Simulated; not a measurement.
# Li4In4S8, LDA: a self-consistent calculation at fixed positions

Program: an electronic-structure code (development build), plane waves with its own PAW datasets. The cell is strained, with displaced atoms. It was generated, and needn't be a real material.

## Input

Lengths are in Å, energies in eV and positions fractional. Keys for the starting density, mixing and convergence are left out.

```yaml
crystal:
  lattice:
    - [6.422477, -0.060406, -0.092107]
    - [-0.064259, 7.095045, 0.061932]
    - [-0.114529, 0.072391, 7.750833]
  atoms:
    - { symbol: Li, position: [0.555149, 0.105022, 0.363653] }
    - { symbol: Li, position: [0.568622, 0.55672, 0.107255] }
    - { symbol: Li, position: [0.061202, 0.917096, 0.603304] }
    - { symbol: Li, position: [0.06047, 0.406635, 0.865295] }
    - { symbol: In, position: [0.044532, 0.4425, 0.367218] }
    - { symbol: In, position: [0.089263, 0.919598, 0.127544] }
    - { symbol: In, position: [0.558498, 0.577667, 0.608806] }
    - { symbol: In, position: [0.589904, 0.090549, 0.864552] }
    - { symbol: S, position: [0.163471, 0.575235, 0.117628] }
    - { symbol: S, position: [0.215641, 0.107062, 0.351234] }
    - { symbol: S, position: [0.679382, 0.431615, 0.872933] }
    - { symbol: S, position: [0.706174, 0.901547, 0.650271] }
    - { symbol: S, position: [0.673711, 0.408068, 0.396982] }
    - { symbol: S, position: [0.66509, 0.94217, 0.133867] }
    - { symbol: S, position: [0.160286, 0.565314, 0.605598] }
    - { symbol: S, position: [0.173085, 0.077724, 0.861149] }
kpoints:
  mp_grid: { grid: [3, 3, 3], shift: [0.0, 0.5, 0.0] }
magnetization:
  spin_polarized: false
scf:
  occupations: { method: fermi_dirac, width: 0.0467 }
  lower_state_search: "off"
hamiltonian:
  pseudopotentials: { kind: paw }
  xc: lda
basis:
  ecutwfc: 420
```

## Result

- Free energy: -29604.3146 eV per cell, -1850.2697 eV per atom (its zero depends on the PAW datasets)
- Energy extrapolated to zero smearing: -29604.3146 eV per cell
- Valence electrons: 112
- k-points at the start of the run: 14
- Spin: not polarised

Electrons near each atom are the smooth valence density's integral over a sphere (radii in Å: Li 1.40, In 1.40, S 1.32). The spheres may overlap, only waves up to 11 Å⁻¹ are summed, and the values aren't ionic charges.

| Atom | Electrons |
|---|---|
| Li 1 | 3.19 |
| Li 2 | 2.84 |
| Li 3 | 2.84 |
| Li 4 | 2.91 |
| In 5 | 11.89 |
| In 6 | 11.59 |
| In 7 | 11.74 |
| In 8 | 11.65 |
| S 9 | 5.41 |
| S 10 | 5.39 |
| S 11 | 5.41 |
| S 12 | 5.40 |
| S 13 | 5.53 |
| S 14 | 5.32 |
| S 15 | 5.50 |
| S 16 | 5.32 |

Long-wave Fourier components of the smooth valence density, as the integral over the cell of the density times exp(-iG·r), in electrons:

| h k l | d, Å | Re | Im |
|---|---|---|---|
| 0 0 1 | 7.747 | -1.14 | -0.50 |
| 0 1 0 | 7.093 | -2.05 | -1.57 |
| 1 0 0 | 6.420 | 0.66 | 1.23 |
| 0 1 1 | 5.278 | 21.8 | -0.40 |
| 0 1 -1 | 5.186 | 21.2 | -1.77 |
| 1 0 -1 | 5.015 | 12.7 | 17.9 |
| 1 0 1 | 4.875 | -11.1 | -19.3 |
| 1 -1 0 | 4.803 | -2.99 | -3.21 |
| 1 1 0 | 4.718 | 0.07 | 1.21 |
| 1 -1 -1 | 4.145 | -1.26 | -10.3 |
| 1 1 -1 | 4.046 | 5.80 | 5.79 |
| 1 -1 1 | 4.022 | -7.52 | -3.48 |
| 1 1 1 | 4.013 | 3.18 | 9.35 |
| 0 0 2 | 3.874 | -1.23 | 0.17 |

This state isn't known to be the ground state.
